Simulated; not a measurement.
# Ga3Ta, r2SCAN: a self-consistent calculation at fixed positions

Program: an electronic-structure code (development build), plane waves with its own PAW datasets. The cell matches entry 1522508 of the Crystallography Open Database, at 0.993 times its volume per atom.

## Input

Lengths are in Å, energies in eV and positions fractional. Keys for the starting density, mixing and convergence are left out.

```yaml
crystal:
  lattice:
    - [0.0, 3.781001, 0.0]
    - [3.781001, 0.0, 0.0]
    - [1.890501, 1.890501, -4.459387]
  atoms:
    - { symbol: Ga, position: [0.5, 0.5, 0.0] }
    - { symbol: Ta, position: [0.0, 0.0, 0.0] }
    - { symbol: Ga, position: [0.75, 0.25, 0.5] }
    - { symbol: Ga, position: [0.25, 0.75, 0.5] }
kpoints:
  mp_grid: { grid: [5, 5, 4], shift: [0.5, 0.5, 0.0] }
magnetization:
  spin_polarized: false
scf:
  occupations: { method: fermi_dirac, width: 0.0681 }
  lower_state_search: "off"
hamiltonian:
  pseudopotentials: { kind: paw }
  xc: r2scan
basis:
  ecutwfc: 500
```

## Result

- Free energy: -21315.9353 eV per cell, -5328.9838 eV per atom (its zero depends on the PAW datasets)
- Energy extrapolated to zero smearing: -21315.9320 eV per cell
- Valence electrons: 52
- k-points at the start of the run: 33
- Spin: not polarised

Electrons near each atom are the smooth valence density's integral over a sphere (radii in Å: Ga 1.40, Ta 1.40). The spheres may overlap, only waves up to 11 Å⁻¹ are summed, and the values aren't ionic charges.

| Atom | Electrons |
|---|---|
| Ga 1 | 12.31 |
| Ta 2 | 11.19 |
| Ga 3 | 12.20 |
| Ga 4 | 12.20 |

Long-wave Fourier components of the smooth valence density, as its integral over the cell times exp(-iG·r), in electrons:

| h k l | d, Å | Re | Im |
|---|---|---|---|
| 0 0 1 | 4.459 | -1.47 | 0.00 |
| 0 1 0 | 3.481 | -2.08 | 0.00 |
| 0 1 1 | 3.481 | -2.08 | 0.00 |
| 1 0 0 | 3.481 | -2.08 | 0.00 |
| 1 0 1 | 3.481 | -2.08 | 0.00 |
| 1 -1 0 | 2.674 | -2.86 | 0.00 |
| 1 1 1 | 2.674 | -2.88 | 0.00 |
| 0 1 2 | 2.337 | -3.31 | 0.00 |
| 1 0 2 | 2.337 | -3.31 | 0.00 |
| 0 1 -1 | 2.337 | -3.31 | 0.00 |
| 1 0 -1 | 2.337 | -3.31 | 0.00 |
| 1 1 0 | 2.293 | 27.4 | 0.00 |
| 1 1 2 | 2.293 | 27.4 | 0.00 |
| 1 -1 1 | 2.293 | 27.4 | 0.00 |

This state isn't known to be the ground state.
